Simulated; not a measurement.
# SrMn2P2, r2SCAN: a self-consistent calculation at fixed positions

Program: an electronic-structure code (development build), plane waves with its own PAW datasets. The cell is a known structure type with other elements put in, at an estimated volume. It was generated, and needn't be a real material.

## Input

Lengths are in Å, energies in eV and positions fractional. Keys for the starting density, mixing and convergence are left out.

```yaml
crystal:
  lattice:
    - [0.0, 3.909935, 0.0]
    - [3.909935, 0.0, 0.0]
    - [1.954967, 1.954967, -6.781323]
  atoms:
    - { symbol: Sr, position: [0.0, 0.0, 0.0] }
    - { symbol: Mn, position: [0.75, 0.25, 0.5] }
    - { symbol: Mn, position: [0.25, 0.75, 0.5] }
    - { symbol: P, position: [0.3362, 0.3362, 0.3276] }
    - { symbol: P, position: [0.6638, 0.6638, 0.6724] }
kpoints:
  mp_grid: { grid: [5, 5, 3], shift: [0.5, 0.5, 0.0] }
magnetization:
  spin_polarized: false
scf:
  occupations: { method: fermi_dirac }
  lower_state_search: "off"
hamiltonian:
  pseudopotentials: { kind: paw }
  xc: r2scan
basis:
  ecutwfc: 500
```

## Result

- Free energy: -12883.7951 eV per cell, -2576.7590 eV per atom (its zero depends on the PAW datasets)
- Energy extrapolated to zero smearing: -12883.6900 eV per cell
- Valence electrons: 50
- k-points at the start of the run: 24
- Spin: not polarised

Electrons near each atom are the smooth valence density's integral over a sphere (radii in Å: Sr 1.40, Mn 1.40, P 1.39). The spheres may overlap, only waves up to 11 Å⁻¹ are summed, and the values aren't ionic charges.

| Atom | Electrons |
|---|---|
| Sr 1 | 7.93 |
| Mn 2 | 14.97 |
| Mn 3 | 14.97 |
| P 4 | 4.92 |
| P 5 | 4.92 |

Long-wave Fourier components of the smooth valence density, as the integral over the cell of the density times exp(-iG·r), in electrons:

| h k l | d, Å | Re | Im |
|---|---|---|---|
| 0 0 1 | 6.781 | -23.5 | 0.00 |
| 0 1 1 | 3.757 | 2.96 | 0.00 |
| 1 0 1 | 3.757 | 2.96 | 0.00 |
| 0 1 0 | 3.757 | 2.96 | 0.00 |
| 1 0 0 | 3.757 | 2.96 | 0.00 |
| 0 0 2 | 3.391 | 24.9 | 0.00 |
| 0 1 2 | 2.957 | 7.88 | 0.00 |
| 0 1 -1 | 2.957 | 7.88 | 0.00 |
| 1 0 2 | 2.957 | 7.88 | 0.00 |
| 1 0 -1 | 2.957 | 7.88 | 0.00 |
| 1 1 1 | 2.765 | -12.6 | 0.00 |
| 1 -1 0 | 2.765 | -12.6 | 0.00 |
| 1 -1 1 | 2.560 | 21.4 | 0.00 |
| 1 -1 -1 | 2.560 | 21.4 | 0.00 |

This state isn't known to be the ground state. Spin polarisation was switched off, and a magnetic state may lie much lower.
